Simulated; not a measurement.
# LiRhF6, r2SCAN with spin-orbit coupling: a self-consistent calculation at fixed positions

Program: an electronic-structure code (development build), plane waves with its own PAW datasets. The cell is strained, with displaced atoms. It was generated, and needn't be a real material.

## Input

Lengths are in Å, energies in eV and positions fractional. Keys for the starting density, mixing and convergence are left out.

```yaml
crystal:
  lattice:
    - [2.511508, 4.496412, 0.071272]
    - [-2.587768, 4.540441, 0.127258]
    - [-0.024984, -2.909093, 4.500352]
  atoms:
    - { symbol: Li, position: [0.504684, 0.534421, 0.502092] }
    - { symbol: Rh, position: [0.974023, 0.028393, 0.986555], spin: 1, spin_axis: [-0.00466, -0.54286, 0.83981] }
    - { symbol: F, position: [0.239818, 0.884296, 0.732013] }
    - { symbol: F, position: [0.627447, 0.186437, 0.722836] }
    - { symbol: F, position: [0.857058, 0.582936, 0.698704] }
    - { symbol: F, position: [0.772736, 0.095052, 0.201207] }
    - { symbol: F, position: [0.394554, 0.749494, 0.268243] }
    - { symbol: F, position: [0.104508, 0.387185, 0.251782] }
kpoints:
  mp_grid: { grid: [4, 4, 4], shift: [0.5, 0.0, 0.5] }
magnetization:
  noncollinear: true
  spin_orbit: true
scf:
  occupations: { method: fermi_dirac }
hamiltonian:
  pseudopotentials: { kind: paw_fr }
  xc: r2scan
basis:
  ecutwfc: 500
```

## Result

- Free energy: -11467.8041 eV per cell, -1433.4755 eV per atom (its zero depends on the PAW datasets)
- Energy extrapolated to zero smearing: -11467.7532 eV per cell
- Valence electrons: 62
- k-points at the start of the run: 64
- Spin: spinor wavefunctions
- Total spin moment of the cell: about (0.0, -1.1, 1.7) μB

Electrons near each atom are the smooth valence density's integral over a sphere (radii in Å: Li 1.40, Rh 1.40, F 0.96). The spheres may overlap, only waves up to 11 Å⁻¹ are summed, and the values aren't ionic charges. The spin moments are the program's own, under a smooth weight round each atom that overlaps its neighbours', so an atom can show some of a neighbour's spin and they needn't add up to the total.

| Atom | Electrons | Spin moment (x, y, z), μB |
|---|---|---|
| Li 1 | 4.31 | 0.00, -0.01, 0.01 |
| Rh 2 | 16.98 | 0.00, -0.60, 0.94 |
| F 3 | 6.65 | 0.00, -0.12, 0.18 |
| F 4 | 6.75 | 0.00, -0.15, 0.23 |
| F 5 | 6.63 | 0.00, -0.02, 0.04 |
| F 6 | 6.78 | 0.00, -0.20, 0.32 |
| F 7 | 6.64 | 0.00, -0.06, 0.09 |
| F 8 | 6.60 | 0.00, -0.07, 0.11 |

Long-wave Fourier components of the smooth valence density, as the integral over the cell of the density times exp(-iG·r), in electrons:

| h k l | d, Å | Re | Im |
|---|---|---|---|
| 0 0 1 | 4.562 | 8.19 | 1.07 |
| 0 1 0 | 4.302 | 12.4 | -1.40 |
| 1 1 -1 | 4.232 | 12.3 | 1.82 |
| 1 0 0 | 4.200 | 11.2 | 3.66 |
| 1 1 0 | 3.848 | 16.7 | -2.43 |
| 1 0 -1 | 3.701 | 18.5 | 2.53 |
| 0 1 -1 | 3.675 | 18.0 | -7.25 |
| 0 1 1 | 2.772 | 11.1 | -1.79 |
| 1 0 1 | 2.707 | 7.25 | 2.01 |
| 1 1 -2 | 2.671 | 5.80 | -0.38 |
| 1 2 -1 | 2.611 | -0.27 | -5.57 |
| 2 1 -1 | 2.573 | -5.65 | 0.66 |
| 1 -1 0 | 2.549 | -4.43 | 5.93 |
| 1 1 1 | 2.388 | 8.15 | 2.46 |

This state isn't known to be the ground state.
